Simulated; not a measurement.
# NiS2H2, r2SCAN: a self-consistent calculation at fixed positions

Program: an electronic-structure code (development build), plane waves with its own PAW datasets. The cell is a slab in vacuum. It was generated, and needn't be a real material.

## Input

Lengths are in Å, energies in eV and positions fractional. Keys for the starting density, mixing and convergence are left out.

```yaml
crystal:
  lattice:
    - [6.174577, 0.0, 0.0]
    - [-0.013349, 5.397607, 0.0]
    - [0.0, 0.0, 13.250367]
  atoms:
    - { symbol: Ni, position: [0.734498, 0.020899, 0.068366] }
    - { symbol: S, position: [0.417708, 0.226539, 0.071228] }
    - { symbol: S, position: [0.092922, 0.797835, 0.064352] }
    - { symbol: H, position: [0.417028, 0.467353, 0.06586] }
    - { symbol: H, position: [0.080227, 0.558448, 0.070238] }
kpoints:
  mp_grid: { grid: [3, 4, 1], shift: [0.0, 0.0, 0.0] }
magnetization:
  spin_polarized: true
scf:
  occupations: { method: fermi_dirac }
hamiltonian:
  pseudopotentials: { kind: paw }
  xc: r2scan
basis:
  ecutwfc: 500
```

## Result

- Free energy: -7686.5198 eV per cell, -1537.3040 eV per atom (its zero depends on the PAW datasets)
- Energy extrapolated to zero smearing: -7686.5064 eV per cell
- Valence electrons: 32
- k-points at the start of the run: 7
- Spin: collinear
- Total spin moment of the cell: about 2.0 μB

Electrons near each atom are the smooth valence density's integral over a sphere (radii in Å: Ni 1.38, S 1.32, H 0.66). The spheres may overlap, only waves up to 11 Å⁻¹ are summed, and the values aren't ionic charges. The spin moments are the program's own, from other spheres that don't overlap.

| Atom | Electrons | Spin moment, μB |
|---|---|---|
| Ni 1 | 16.90 | 1.46 |
| S 2 | 5.48 | 0.03 |
| S 3 | 5.42 | 0.03 |
| H 4 | 0.80 | 0.00 |
| H 5 | 0.81 | 0.00 |

Long-wave Fourier components of the smooth valence density, as its integral over the cell times exp(-iG·r), in electrons:

| h k l | d, Å | Re | Im |
|---|---|---|---|
| 0 0 1 | 13.250 | 28.2 | -12.9 |
| 0 0 2 | 6.625 | 18.7 | -21.5 |
| 1 0 0 | 6.175 | -1.73 | 10.2 |
| 1 0 1 | 5.597 | 2.80 | 10.2 |
| 1 0 -1 | 5.597 | -5.78 | 8.46 |
| 0 1 0 | 5.398 | 16.5 | -2.11 |
| 0 1 1 | 4.999 | 13.7 | -8.56 |
| 0 1 -1 | 4.999 | 15.8 | 4.93 |
| 1 0 2 | 4.517 | 6.95 | 8.10 |
| 1 0 -2 | 4.517 | -8.69 | 5.28 |
| 0 0 3 | 4.417 | 7.04 | -23.9 |
| 0 1 2 | 4.185 | 8.34 | -12.7 |
| 0 1 -2 | 4.185 | 11.8 | 10.6 |
| 1 -1 0 | 4.069 | -3.14 | 7.29 |

This state isn't known to be the ground state.
